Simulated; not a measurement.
# EuMo6S8, a composed functional: a self-consistent calculation at fixed positions

Program: an electronic-structure code (development build), plane waves with its own PAW datasets. The cell matches entry 9007735 of the Crystallography Open Database, at 0.968 times its volume per atom.

## Input

Lengths are in Å, energies in eV and positions fractional. Keys for the starting density, mixing and convergence are left out.

```yaml
crystal:
  lattice:
    - [6.39930199, 0.0, 0.0]
    - [0.22562555, 6.4902486, 0.0]
    - [0.09295468, 0.0903531, 6.5260179]
  atoms:
    - { symbol: Eu, position: [0.0, 0.0, 0.0] }
    - { symbol: Mo, position: [0.23322, 0.5616, 0.42152] }
    - { symbol: Mo, position: [0.76678, 0.4384, 0.57848] }
    - { symbol: Mo, position: [0.41918, 0.22702, 0.56285] }
    - { symbol: Mo, position: [0.58082, 0.77298, 0.43715] }
    - { symbol: Mo, position: [0.5645, 0.41778, 0.22751] }
    - { symbol: Mo, position: [0.4355, 0.58222, 0.77249] }
    - { symbol: S, position: [0.125, 0.3822, 0.746] }
    - { symbol: S, position: [0.875, 0.6178, 0.254] }
    - { symbol: S, position: [0.2511, 0.24, 0.2457] }
    - { symbol: S, position: [0.7489, 0.76, 0.7543] }
    - { symbol: S, position: [0.3816, 0.7411, 0.1261] }
    - { symbol: S, position: [0.6184, 0.2589, 0.8739] }
    - { symbol: S, position: [0.7458, 0.123, 0.3785] }
    - { symbol: S, position: [0.2542, 0.877, 0.6215] }
kpoints:
  mp_grid: { grid: [3, 3, 3], shift: [0.0, 0.0, 0.5] }
magnetization:
  spin_polarized: false
scf:
  occupations: { method: fermi_dirac, width: 0.0176 }
  lower_state_search: standard
hamiltonian:
  pseudopotentials: { kind: paw }
  xc: { exchange: r2scan, correlation: pbe }
basis:
  ecutwfc: 500
```

## Result

- Free energy: -45837.6459 eV per cell, -3055.8431 eV per atom (its zero depends on the PAW datasets)
- Energy extrapolated to zero smearing: -45837.6396 eV per cell
- Valence electrons: 149
- k-points at the start of the run: 14
- Spin: not polarised

Electrons near each atom are the smooth valence density's integral over a sphere (radii in Å: Eu 1.40, Mo 1.40, S 1.32). The spheres may overlap, only waves up to 11 Å⁻¹ are summed, and the values aren't ionic charges.

| Atom | Electrons |
|---|---|
| Eu 1 | 14.54 |
| Mo 2 | 13.07 |
| Mo 3 | 13.07 |
| Mo 4 | 13.09 |
| Mo 5 | 13.09 |
| Mo 6 | 13.10 |
| Mo 7 | 13.10 |
| S 8 | 5.62 |
| S 9 | 5.62 |
| S 10 | 5.70 |
| S 11 | 5.70 |
| S 12 | 5.64 |
| S 13 | 5.64 |
| S 14 | 5.63 |
| S 15 | 5.63 |

Long-wave Fourier components of the smooth valence density, as its integral over the cell times exp(-iG·r), in electrons:

| h k l | d, Å | Re | Im |
|---|---|---|---|
| 0 0 1 | 6.526 | -26.2 | 0.00 |
| 0 1 0 | 6.490 | -25.8 | 0.00 |
| 1 0 0 | 6.395 | -27.0 | 0.00 |
| 1 1 0 | 4.636 | 21.8 | 0.00 |
| 0 1 1 | 4.634 | 20.8 | 0.00 |
| 1 0 1 | 4.599 | 22.3 | 0.00 |
| 0 1 -1 | 4.570 | 19.6 | 0.00 |
| 1 0 -1 | 4.536 | 19.3 | 0.00 |
| 1 -1 0 | 4.478 | 19.7 | 0.00 |
| 1 1 1 | 3.815 | 23.9 | 0.00 |
| 1 1 -1 | 3.744 | 15.3 | 0.00 |
| 1 -1 1 | 3.693 | 14.2 | 0.00 |
| 1 -1 -1 | 3.692 | 15.2 | 0.00 |
| 0 0 2 | 3.263 | 3.37 | 0.00 |

This state isn't known to be the ground state.
